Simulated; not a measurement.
# NaI, PBE: a self-consistent calculation at fixed positions

Program: an electronic-structure code (development build), plane waves with its own PAW datasets. The cell is disordered. It was generated, and needn't be a real material.

## Input

Lengths are in Å, energies in eV and positions fractional. Keys for the starting density, mixing and convergence are left out.

```yaml
crystal:
  lattice:
    - [3.794107, 0.600216, 0.532956]
    - [-0.79813, 4.456695, 0.452943]
    - [0.457773, -1.134177, 3.836808]
  atoms:
    - { symbol: Na, position: [0.399372, 0.804988, 0.984348] }
    - { symbol: I, position: [0.836993, 0.359202, 0.313229] }
kpoints:
  mp_grid: { grid: [5, 4, 5], shift: [0.0, 0.0, 0.5] }
magnetization:
  spin_polarized: false
scf:
  occupations: { method: fermi_dirac }
  lower_state_search: "off"
hamiltonian:
  pseudopotentials: { kind: paw }
  xc: pbe
basis:
  ecutwfc: 420
```

## Result

- Free energy: -9001.5306 eV per cell, -4500.7653 eV per atom (its zero depends on the PAW datasets)
- Energy extrapolated to zero smearing: -9001.5306 eV per cell
- Valence electrons: 26
- k-points at the start of the run: 51
- Spin: not polarised

Electrons near each atom are the smooth valence density's integral over a sphere (radii in Å: Na 1.40, I 1.40). The spheres may overlap, only waves up to 11 Å⁻¹ are summed, and the values aren't ionic charges.

| Atom | Electrons |
|---|---|
| Na 1 | 8.17 |
| I 2 | 15.15 |

Long-wave Fourier components of the smooth valence density, as its integral over the cell times exp(-iG·r), in electrons:

| h k l | d, Å | Re | Im |
|---|---|---|---|
| 0 1 0 | 4.455 | -5.90 | -3.22 |
| 0 0 1 | 3.864 | 2.48 | -10.6 |
| 1 0 0 | 3.799 | 0.49 | 6.12 |
| 0 1 -1 | 3.267 | 13.3 | 3.11 |
| 1 0 1 | 3.031 | 1.01 | -12.7 |
| 1 1 0 | 2.942 | 5.15 | -15.7 |
| 1 -1 0 | 2.842 | -14.9 | 2.29 |
| 1 -1 1 | 2.676 | -3.29 | 11.8 |
| 0 1 1 | 2.663 | -2.66 | 14.1 |
| 1 0 -1 | 2.471 | -13.5 | -1.86 |
| 1 1 1 | 2.365 | -5.66 | -5.05 |
| 1 1 -1 | 2.317 | 6.83 | -0.59 |
| 0 2 0 | 2.227 | -5.86 | 10.9 |
| 0 2 -1 | 2.126 | -9.68 | 0.05 |

This state isn't known to be the ground state.
